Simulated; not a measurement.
# SiC, r2SCAN: a self-consistent calculation at fixed positions

Program: an electronic-structure code (development build), plane waves with its own PAW datasets. The system is an isolated atom, molecule or cluster in a periodic box.

## Input

Lengths are in Å, energies in eV and positions fractional. Keys for the starting density, mixing and convergence are left out.

```yaml
crystal:
  lattice:
    - [12.089989, 0.0, 0.0]
    - [0.0, 12.089989, 0.0]
    - [0.0, 0.0, 12.089989]
  atoms:
    - { symbol: Si, position: [0.5, 0.5, 0.435940899], spin: 2.0 }
    - { symbol: C, position: [0.5, 0.5, 0.564059101] }
kpoints:
  mp_grid: { grid: [1, 1, 1], shift: [0.0, 0.0, 0.0] }
magnetization:
  spin_polarized: true
scf:
  occupations: { method: fermi_dirac }
hamiltonian:
  pseudopotentials: { kind: paw }
  xc: r2scan
basis:
  ecutwfc: 500
```

## Result

- Free energy: -882.4666 eV per cell, -441.2333 eV per atom (its zero depends on the PAW datasets)
- Energy extrapolated to zero smearing: -882.4637 eV per cell
- Valence electrons: 8
- k-points at the start of the run: 1 (the crystal's symmetry wasn't imposed)
- Spin: collinear
- Total spin moment of the cell: about 2.0 μB

Electrons near each atom are the smooth valence density's integral over a sphere (radii in Å: Si 1.40, C 1.06). The spheres may overlap, only waves up to 11 Å⁻¹ are summed, and the values aren't ionic charges. The spin moments are the program's own, from other spheres that don't overlap.

| Atom | Electrons | Spin moment, μB |
|---|---|---|
| Si 1 | 3.73 | 0.05 |
| C 2 | 3.59 | 0.68 |

Long-wave Fourier components of the smooth valence density, as its integral over the cell times exp(-iG·r), in electrons:

| h k l | d, Å | Re | Im |
|---|---|---|---|
| 0 0 1 | 12.090 | -6.92 | 0.18 |
| 0 1 0 | 12.090 | -7.55 | 0.00 |
| 1 0 0 | 12.090 | -7.54 | 0.00 |
| 0 1 1 | 8.549 | 6.54 | -0.22 |
| 0 1 -1 | 8.549 | 6.54 | 0.22 |
| 1 0 1 | 8.549 | 6.53 | -0.22 |
| 1 0 -1 | 8.549 | 6.53 | 0.22 |
| 1 1 0 | 8.549 | 7.19 | 0.00 |
| 1 -1 0 | 8.549 | 7.04 | 0.00 |
| 1 1 1 | 6.980 | -6.24 | 0.25 |
| 1 1 -1 | 6.980 | -6.24 | -0.25 |
| 1 -1 1 | 6.980 | -6.10 | 0.26 |
| 1 -1 -1 | 6.980 | -6.10 | -0.26 |
| 0 0 2 | 6.045 | 4.39 | -0.62 |

This state isn't known to be the ground state.
